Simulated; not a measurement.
# Re2Ti2, PBE: a self-consistent calculation at fixed positions

Program: an electronic-structure code (development build), plane waves with its own PAW datasets. The cell is strained, with displaced atoms. It was generated, and needn't be a real material.

## Input

Lengths are in Å, energies in eV and positions fractional. Keys for the starting density, mixing and convergence are left out.

```yaml
crystal:
  lattice:
    - [6.020763, 0.002451, 0.00109]
    - [0.001225, 3.013562, -0.001597]
    - [0.000545, -0.001597, 3.00794]
  atoms:
    - { symbol: Re, position: [0.015572, 0.010376, 0.088142] }
    - { symbol: Re, position: [0.512368, 0.98137, 0.972027] }
    - { symbol: Ti, position: [0.284613, 0.514055, 0.55389] }
    - { symbol: Ti, position: [0.71672, 0.520789, 0.487393] }
kpoints:
  mp_grid: { grid: [3, 6, 6], shift: [0.5, 0.5, 0.0] }
magnetization:
  spin_polarized: false
scf:
  occupations: { method: fermi_dirac }
  lower_state_search: "off"
hamiltonian:
  pseudopotentials: { kind: paw }
  xc: pbe
basis:
  ecutwfc: 420
```

## Result

- Free energy: -26734.7875 eV per cell, -6683.6969 eV per atom (its zero depends on the PAW datasets)
- Energy extrapolated to zero smearing: -26734.7326 eV per cell
- Valence electrons: 54
- k-points at the start of the run: 54
- Spin: not polarised

Electrons near each atom are the smooth valence density's integral over a sphere (radii in Å: Re 1.40, Ti 1.40). The spheres may overlap, only waves up to 11 Å⁻¹ are summed, and the values aren't ionic charges.

| Atom | Electrons |
|---|---|
| Re 1 | 13.78 |
| Re 2 | 14.42 |
| Ti 3 | 11.88 |
| Ti 4 | 11.91 |

Long-wave Fourier components of the smooth valence density, as its integral over the cell times exp(-iG·r), in electrons:

| h k l | d, Å | Re | Im |
|---|---|---|---|
| 1 0 0 | 6.021 | -4.46 | -0.24 |
| 0 1 0 | 3.014 | 1.86 | 2.09 |
| 2 0 0 | 3.010 | 2.89 | -2.81 |
| 0 0 1 | 3.008 | 0.87 | -1.00 |
| 1 1 0 | 2.696 | 2.41 | -1.79 |
| 1 -1 0 | 2.694 | 3.20 | 1.53 |
| 1 0 1 | 2.691 | 3.96 | -5.88 |
| 1 0 -1 | 2.690 | -0.52 | 5.06 |
| 2 1 0 | 2.131 | 19.5 | -2.61 |
| 0 1 -1 | 2.130 | 19.7 | 2.29 |
| 2 -1 0 | 2.129 | 19.3 | -1.10 |
| 2 0 1 | 2.128 | 17.1 | -4.46 |
| 0 1 1 | 2.128 | 18.9 | -3.88 |
| 2 0 -1 | 2.127 | 19.6 | 1.31 |

This state isn't known to be the ground state.
